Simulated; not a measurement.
# Li16Zn8Si8, r2SCAN: a self-consistent calculation at fixed positions

Program: an electronic-structure code (development build), plane waves with its own PAW datasets. The cell is disordered. It was generated, and needn't be a real material.

## Input

Lengths are in Å, energies in eV and positions fractional. Keys for the starting density, mixing and convergence are left out.

```yaml
crystal:
  lattice:
    - [8.376468, -1.047712, -0.936074]
    - [-0.248157, 7.592906, -0.726488]
    - [-0.197125, -0.650081, 8.711211]
  atoms:
    - { symbol: Li, position: [0.606354, 0.166483, 0.709593] }
    - { symbol: Li, position: [0.50996, 0.472416, 0.841644] }
    - { symbol: Li, position: [0.678782, 0.291866, 0.047735] }
    - { symbol: Li, position: [0.951616, 0.878889, 0.072134] }
    - { symbol: Zn, position: [0.233758, 0.068064, 0.055042] }
    - { symbol: Zn, position: [0.770964, 0.41472, 0.5912] }
    - { symbol: Zn, position: [0.034648, 0.617231, 0.570371] }
    - { symbol: Zn, position: [0.861806, 0.797089, 0.333159] }
    - { symbol: Li, position: [0.485674, 0.182533, 0.271555] }
    - { symbol: Li, position: [0.320474, 0.236117, 0.600528] }
    - { symbol: Li, position: [0.721507, 0.812421, 0.587907] }
    - { symbol: Li, position: [0.077402, 0.965947, 0.571385] }
    - { symbol: Zn, position: [0.956392, 0.163092, 0.844417] }
    - { symbol: Zn, position: [0.704586, 0.967869, 0.904542] }
    - { symbol: Zn, position: [0.43113, 0.950068, 0.459339] }
    - { symbol: Zn, position: [0.49847, 0.52626, 0.552448] }
    - { symbol: Si, position: [0.084852, 0.841487, 0.824021] }
    - { symbol: Si, position: [0.032075, 0.294138, 0.60734] }
    - { symbol: Si, position: [0.245138, 0.319089, 0.900223] }
    - { symbol: Si, position: [0.778816, 0.662291, 0.825589] }
    - { symbol: Li, position: [0.73535, 0.083208, 0.430592] }
    - { symbol: Li, position: [0.115343, 0.119929, 0.32148] }
    - { symbol: Li, position: [0.333316, 0.742138, 0.713209] }
    - { symbol: Li, position: [0.028449, 0.514872, 0.862259] }
    - { symbol: Li, position: [0.626039, 0.52295, 0.294459] }
    - { symbol: Li, position: [0.285776, 0.660874, 0.080341] }
    - { symbol: Li, position: [0.907169, 0.353258, 0.331589] }
    - { symbol: Li, position: [0.637095, 0.737433, 0.084982] }
    - { symbol: Si, position: [0.112285, 0.346952, 0.134672] }
    - { symbol: Si, position: [0.917384, 0.554115, 0.123466] }
    - { symbol: Si, position: [0.230241, 0.517101, 0.395316] }
    - { symbol: Si, position: [0.156592, 0.791863, 0.31619] }
kpoints:
  mp_grid: { grid: [2, 3, 2], shift: [0.5, 0.0, 0.5] }
magnetization:
  spin_polarized: false
scf:
  occupations: { method: gaussian, width: 0.0377 }
  lower_state_search: "off"
hamiltonian:
  pseudopotentials: { kind: paw }
  xc: r2scan
basis:
  ecutwfc: 500
```

## Result

- Free energy: -34996.9545 eV per cell, -1093.6548 eV per atom (its zero depends on the PAW datasets)
- Energy extrapolated to zero smearing: -34996.9474 eV per cell
- Valence electrons: 176
- k-points at the start of the run: 6
- Spin: not polarised

Electrons near each atom are the smooth valence density's integral over a sphere (radii in Å: Li 1.40, Zn 1.40, Si 1.40). The spheres may overlap, only waves up to 11 Å⁻¹ are summed, and the values aren't ionic charges.

| Atom | Electrons |
|---|---|
| Li 1 | 2.67 |
| Li 2 | 2.80 |
| Li 3 | 2.60 |
| Li 4 | 2.95 |
| Zn 5 | 11.29 |
| Zn 6 | 11.37 |
| Zn 7 | 11.41 |
| Zn 8 | 11.34 |
| Li 9 | 2.54 |
| Li 10 | 2.76 |
| Li 11 | 2.72 |
| Li 12 | 2.93 |
| Zn 13 | 11.28 |
| Zn 14 | 11.22 |
| Zn 15 | 11.12 |
| Zn 16 | 11.26 |
| Si 17 | 3.22 |
| Si 18 | 3.28 |
| Si 19 | 3.24 |
| Si 20 | 3.21 |
| Li 21 | 2.70 |
| Li 22 | 2.82 |
| Li 23 | 2.59 |
| Li 24 | 3.06 |
| Li 25 | 2.64 |
| Li 26 | 2.60 |
| Li 27 | 2.89 |
| Li 28 | 2.68 |
| Si 29 | 3.43 |
| Si 30 | 3.26 |
| Si 31 | 3.28 |
| Si 32 | 3.30 |

Long-wave Fourier components of the smooth valence density, as its integral over the cell times exp(-iG·r), in electrons:

| h k l | d, Å | Re | Im |
|---|---|---|---|
| 0 0 1 | 8.514 | -18.4 | 11.9 |
| 1 0 0 | 8.308 | 17.8 | 10.9 |
| 0 1 0 | 7.415 | 2.90 | 4.62 |
| 1 0 -1 | 6.453 | 20.3 | -6.38 |
| 0 1 -1 | 6.204 | 14.0 | -5.98 |
| 1 -1 0 | 6.064 | 3.97 | -6.94 |
| 1 0 1 | 5.543 | 0.39 | -2.39 |
| 0 1 1 | 5.131 | 35.2 | -21.2 |
| 1 1 0 | 5.120 | -6.31 | -5.45 |
| 1 -1 1 | 5.047 | 0.89 | 8.77 |
| 1 1 -1 | 4.898 | -4.68 | -12.5 |
| 1 -1 -1 | 4.838 | 28.5 | 20.5 |
| 0 0 2 | 4.257 | 25.2 | 2.15 |
| 2 0 0 | 4.154 | 2.50 | 2.64 |

This state isn't known to be the ground state.
